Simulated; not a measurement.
# In2NaN2, a composed functional: a self-consistent calculation at fixed positions

Program: an electronic-structure code (development build), plane waves with its own PAW datasets. The cell is a crystal's, with a point defect. It was generated, and needn't be a real material.

## Input

Lengths are in Å, energies in eV and positions fractional. Keys for the starting density, mixing and convergence are left out.

```yaml
crystal:
  lattice:
    - [1.738968, 2.904833, -0.060368]
    - [-1.643575, 2.849758, 0.019701]
    - [-0.261845, -0.076783, 11.100932]
  atoms:
    - { symbol: In, position: [0.016271, 0.992017, 0.001428] }
    - { symbol: In, position: [0.983899, 0.019796, 0.503856] }
    - { symbol: Na, position: [0.31055, 0.322134, 0.239266] }
    - { symbol: "N", position: [0.634132, 0.662328, 0.09629] }
    - { symbol: "N", position: [0.361129, 0.359464, 0.609387] }
kpoints:
  mp_grid: { grid: [6, 6, 2], shift: [0.0, 0.5, 0.0] }
magnetization:
  spin_polarized: false
scf:
  occupations: { method: fermi_dirac }
  lower_state_search: "off"
hamiltonian:
  pseudopotentials: { kind: paw }
  xc: { exchange: r2scan, correlation: pbe }
basis:
  ecutwfc: 500
```

## Result

- Free energy: -13478.0323 eV per cell, -2695.6065 eV per atom (its zero depends on the PAW datasets)
- Energy extrapolated to zero smearing: -13477.9761 eV per cell
- Valence electrons: 45
- k-points at the start of the run: 36
- Spin: not polarised

Electrons near each atom are the smooth valence density's integral over a sphere (radii in Å: In 1.40, Na 1.40, N 1.02). The spheres may overlap, only waves up to 11 Å⁻¹ are summed, and the values aren't ionic charges.

| Atom | Electrons |
|---|---|
| In 1 | 11.52 |
| In 2 | 11.46 |
| Na 3 | 8.33 |
| N 4 | 4.80 |
| N 5 | 4.55 |

Long-wave Fourier components of the smooth valence density, as its integral over the cell times exp(-iG·r), in electrons:

| h k l | d, Å | Re | Im |
|---|---|---|---|
| 0 0 1 | 11.091 | 0.80 | -8.10 |
| 0 0 2 | 5.545 | 16.0 | -10.7 |
| 0 0 3 | 3.697 | -0.56 | 6.77 |
| 1 0 0 | 2.955 | 7.80 | -6.08 |
| 1 0 -1 | 2.890 | 2.64 | -0.33 |
| 1 1 0 | 2.876 | 8.46 | 4.28 |
| 0 1 0 | 2.873 | 7.66 | -6.06 |
| 1 0 1 | 2.822 | -3.51 | 4.54 |
| 0 1 1 | 2.804 | -2.68 | 7.70 |
| 1 1 -1 | 2.793 | -1.69 | -9.48 |
| 1 1 1 | 2.775 | 0.43 | -0.28 |
| 0 0 4 | 2.773 | 15.0 | -2.48 |
| 0 1 -1 | 2.759 | 2.69 | 2.36 |
| 1 0 -2 | 2.661 | 15.5 | 2.41 |

This state isn't known to be the ground state.
